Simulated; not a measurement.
# Te8Si4, PBE with spin-orbit coupling: a self-consistent calculation at fixed positions

Program: an electronic-structure code (development build), plane waves with its own PAW datasets. The cell is a known structure type with other elements put in, at an estimated volume. It was generated, and needn't be a real material.

## Input

Lengths are in Å, energies in eV and positions fractional. Keys for the starting density, mixing and convergence are left out.

```yaml
crystal:
  lattice:
    - [13.498711, 0.0, 0.0]
    - [0.0, 4.06322, 0.0]
    - [0.0, 0.0, 5.522227]
  atoms:
    - { symbol: Te, position: [0.3081, 0.25, 0.1998] }
    - { symbol: Te, position: [0.1919, 0.75, 0.6998] }
    - { symbol: Te, position: [0.8081, 0.25, 0.3002] }
    - { symbol: Te, position: [0.6919, 0.75, 0.8002] }
    - { symbol: Si, position: [0.1346, 0.25, 0.978] }
    - { symbol: Si, position: [0.3654, 0.75, 0.478] }
    - { symbol: Si, position: [0.6346, 0.25, 0.522] }
    - { symbol: Si, position: [0.8654, 0.75, 0.022] }
    - { symbol: Te, position: [0.9484, 0.25, 0.7712] }
    - { symbol: Te, position: [0.5516, 0.75, 0.2712] }
    - { symbol: Te, position: [0.4484, 0.25, 0.7288] }
    - { symbol: Te, position: [0.0516, 0.75, 0.2288] }
kpoints:
  mp_grid: { grid: [2, 5, 3], shift: [0.0, 0.5, 0.0] }
magnetization:
  noncollinear: true
  spin_orbit: true
scf:
  occupations: { method: cold, width: 0.087 }
hamiltonian:
  pseudopotentials: { kind: paw_fr }
  xc: pbe
basis:
  ecutwfc: 420
```

## Result

- Free energy: -58401.5849 eV per cell, -4866.7987 eV per atom (its zero depends on the PAW datasets)
- Energy extrapolated to zero smearing: -58401.5843 eV per cell
- Valence electrons: 144
- k-points at the start of the run: 12
- Spin: spinor wavefunctions, with every site's spin moment under 0.01 μB

Electrons near each atom are the smooth valence density's integral over a sphere (radii in Å: Te 1.40, Si 1.40). The spheres may overlap, only waves up to 11 Å⁻¹ are summed, and the values aren't ionic charges.

| Atom | Electrons |
|---|---|
| Te 1 | 14.16 |
| Te 2 | 14.16 |
| Te 3 | 14.16 |
| Te 4 | 14.16 |
| Si 5 | 3.34 |
| Si 6 | 3.34 |
| Si 7 | 3.34 |
| Si 8 | 3.34 |
| Te 9 | 14.13 |
| Te 10 | 14.13 |
| Te 11 | 14.13 |
| Te 12 | 14.13 |

Long-wave Fourier components of the smooth valence density, as its integral over the cell times exp(-iG·r), in electrons:

| h k l | d, Å | Re | Im |
|---|---|---|---|
| 2 0 0 | 6.749 | 1.53 | 0.00 |
| 1 0 1 | 5.111 | 7.38 | 0.00 |
| 1 0 -1 | 5.111 | 7.38 | 0.00 |
| 2 0 1 | 4.274 | 2.78 | 0.00 |
| 2 0 -1 | 4.274 | -2.78 | 0.00 |
| 3 0 1 | 3.488 | 9.90 | 0.00 |
| 3 0 -1 | 3.488 | 9.90 | 0.00 |
| 2 1 0 | 3.481 | 47.7 | 0.00 |
| 2 -1 0 | 3.481 | -47.7 | 0.00 |
| 4 0 0 | 3.375 | 10.3 | 0.00 |
| 0 1 1 | 3.273 | 2.35 | 0.00 |
| 0 1 -1 | 3.273 | -2.35 | 0.00 |
| 1 1 1 | 3.181 | -13.3 | 0.00 |
| 1 1 -1 | 3.181 | -13.3 | 0.00 |

This state isn't known to be the ground state.
